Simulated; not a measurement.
# TiCs2Br6, PBE: a self-consistent calculation at fixed positions

Program: an electronic-structure code (development build), plane waves with its own PAW datasets. The cell is a known structure type with other elements put in, at an estimated volume. It was generated, and needn't be a real material.

## Input

Lengths are in Å, energies in eV and positions fractional. Keys for the starting density, mixing and convergence are left out.

```yaml
crystal:
  lattice:
    - [0.0, 5.073473, 5.073473]
    - [5.073473, 0.0, 5.073473]
    - [5.073473, 5.073473, 0.0]
  atoms:
    - { symbol: Ti, position: [0.0, 0.0, 0.0] }
    - { symbol: Cs, position: [0.25, 0.25, 0.25] }
    - { symbol: Cs, position: [0.75, 0.75, 0.75] }
    - { symbol: Br, position: [0.765, 0.235, 0.235] }
    - { symbol: Br, position: [0.235, 0.765, 0.235] }
    - { symbol: Br, position: [0.235, 0.765, 0.765] }
    - { symbol: Br, position: [0.765, 0.235, 0.765] }
    - { symbol: Br, position: [0.235, 0.235, 0.765] }
    - { symbol: Br, position: [0.765, 0.765, 0.235] }
kpoints:
  mp_grid: { grid: [3, 3, 3], shift: [0.0, 0.0, 0.0] }
magnetization:
  spin_polarized: false
scf:
  occupations: { method: fermi_dirac }
  lower_state_search: "off"
hamiltonian:
  pseudopotentials: { kind: paw }
  xc: pbe
basis:
  ecutwfc: 420
```

## Result

- Free energy: -30552.7574 eV per cell, -3394.7508 eV per atom (its zero depends on the PAW datasets)
- Energy extrapolated to zero smearing: -30552.7572 eV per cell
- Valence electrons: 72
- k-points at the start of the run: 4
- Spin: not polarised

Electrons near each atom are the smooth valence density's integral over a sphere (radii in Å: Ti 1.40, Cs 1.40, Br 1.40). The spheres may overlap, only waves up to 11 Å⁻¹ are summed, and the values aren't ionic charges.

| Atom | Electrons |
|---|---|
| Ti 1 | 11.38 |
| Cs 2 | 6.71 |
| Cs 3 | 6.71 |
| Br 4 | 6.19 |
| Br 5 | 6.19 |
| Br 6 | 6.19 |
| Br 7 | 6.19 |
| Br 8 | 6.19 |
| Br 9 | 6.19 |

Long-wave Fourier components of the smooth valence density, as its integral over the cell times exp(-iG·r), in electrons:

| h k l | d, Å | Re | Im |
|---|---|---|---|
| 0 0 1 | 5.858 | 13.3 | 0.00 |
| 0 1 0 | 5.858 | 13.3 | 0.00 |
| 1 0 0 | 5.858 | 13.3 | 0.00 |
| 1 1 1 | 5.858 | 13.3 | 0.00 |
| 0 1 1 | 5.074 | 8.43 | 0.00 |
| 1 0 1 | 5.074 | 8.43 | 0.00 |
| 1 1 0 | 5.074 | 8.43 | 0.00 |
| 1 2 1 | 3.587 | 8.91 | 0.00 |
| 2 1 1 | 3.587 | 8.91 | 0.00 |
| 0 1 -1 | 3.587 | 8.91 | 0.00 |
| 1 0 -1 | 3.587 | 8.91 | 0.00 |
| 1 1 2 | 3.587 | 8.91 | 0.00 |
| 1 -1 0 | 3.587 | 8.91 | 0.00 |
| 0 1 2 | 3.059 | 6.74 | 0.00 |

This state isn't known to be the ground state.
